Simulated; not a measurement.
# Mo2Mn2O8, PBE +U: a self-consistent calculation at fixed positions

Program: an electronic-structure code (development build), plane waves with its own PAW datasets. The cell is a known structure type with other elements put in, at an estimated volume. It was generated, and needn't be a real material.

## Input

Lengths are in Å, energies in eV and positions fractional. Keys for the starting density, mixing and convergence are left out.

```yaml
crystal:
  lattice:
    - [4.62895405, 0.0, 0.0]
    - [0.0, 5.65366928, 0.0]
    - [-0.02618893, 0.0, 4.82397556]
  atoms:
    - { symbol: Mo, position: [0.0, 0.8119, 0.25] }
    - { symbol: Mo, position: [0.0, 0.1881, 0.75] }
    - { symbol: Mn, position: [0.5, 0.69182, 0.75] }
    - { symbol: Mn, position: [0.5, 0.30818, 0.25] }
    - { symbol: O, position: [0.2538, 0.6236, 0.4014] }
    - { symbol: O, position: [0.7462, 0.6236, 0.0986] }
    - { symbol: O, position: [0.7462, 0.3764, 0.5986] }
    - { symbol: O, position: [0.2538, 0.3764, 0.9014] }
    - { symbol: O, position: [0.7835, 0.895, 0.5603] }
    - { symbol: O, position: [0.2165, 0.895, 0.9397] }
    - { symbol: O, position: [0.2165, 0.105, 0.4397] }
    - { symbol: O, position: [0.7835, 0.105, 0.0603] }
kpoints:
  mp_grid: { grid: [4, 3, 4], shift: [0.0, 0.0, 0.0] }
magnetization:
  spin_polarized: true
scf:
  occupations: { method: gaussian, width: 0.2195 }
hamiltonian:
  pseudopotentials: { kind: paw }
  xc: pbe
  hubbard:
    projectors: all-electron-ortho-atomic
    sites: [{ species: Mn, l: d, u_eff: 3.99 }]
basis:
  ecutwfc: 420
```

## Result

- Free energy: -22248.7776 eV per cell, -1854.0648 eV per atom (its zero depends on the PAW datasets)
- Energy extrapolated to zero smearing: -22248.7776 eV per cell
- Valence electrons: 106
- k-points at the start of the run: 26 (the crystal's symmetry wasn't imposed)
- Spin: collinear
- Total spin moment of the cell: about 0.0 μB

Electrons near each atom are the smooth valence density's integral over a sphere (radii in Å: Mo 1.40, Mn 1.40, O 0.95). The spheres may overlap, only waves up to 11 Å⁻¹ are summed, and the values aren't ionic charges. The spin moments are the program's own, from other spheres that don't overlap.

| Atom | Electrons | Spin moment, μB |
|---|---|---|
| Mo 1 | 14.34 | -0.04 |
| Mo 2 | 14.34 | 0.04 |
| Mn 3 | 14.54 | -3.93 |
| Mn 4 | 14.54 | 3.93 |
| O 5 | 5.83 | -0.01 |
| O 6 | 5.83 | -0.01 |
| O 7 | 5.83 | 0.01 |
| O 8 | 5.83 | 0.01 |
| O 9 | 5.83 | 0.00 |
| O 10 | 5.83 | 0.00 |
| O 11 | 5.83 | 0.00 |
| O 12 | 5.83 | 0.00 |

Long-wave Fourier components of the smooth valence density, as its integral over the cell times exp(-iG·r), in electrons:

| h k l | d, Å | Re | Im |
|---|---|---|---|
| 0 1 0 | 5.654 | 0.97 | 0.00 |
| 1 0 0 | 4.629 | -0.21 | 0.00 |
| 0 1 1 | 3.670 | -1.21 | 0.00 |
| 0 1 -1 | 3.670 | 1.21 | 0.00 |
| 1 1 0 | 3.582 | 18.2 | 0.00 |
| 1 -1 0 | 3.582 | 18.2 | 0.00 |
| 1 1 -1 | 2.881 | -31.3 | 0.00 |
| 1 -1 -1 | 2.881 | 31.3 | 0.00 |
| 1 1 1 | 2.870 | 30.8 | 0.00 |
| 1 -1 1 | 2.870 | -30.8 | 0.00 |
| 0 2 0 | 2.827 | -20.4 | 0.00 |
| 0 2 1 | 2.439 | 6.01 | 0.00 |
| 0 2 -1 | 2.439 | -6.01 | 0.00 |
| 1 2 0 | 2.413 | 5.72 | 0.00 |

This state isn't known to be the ground state.
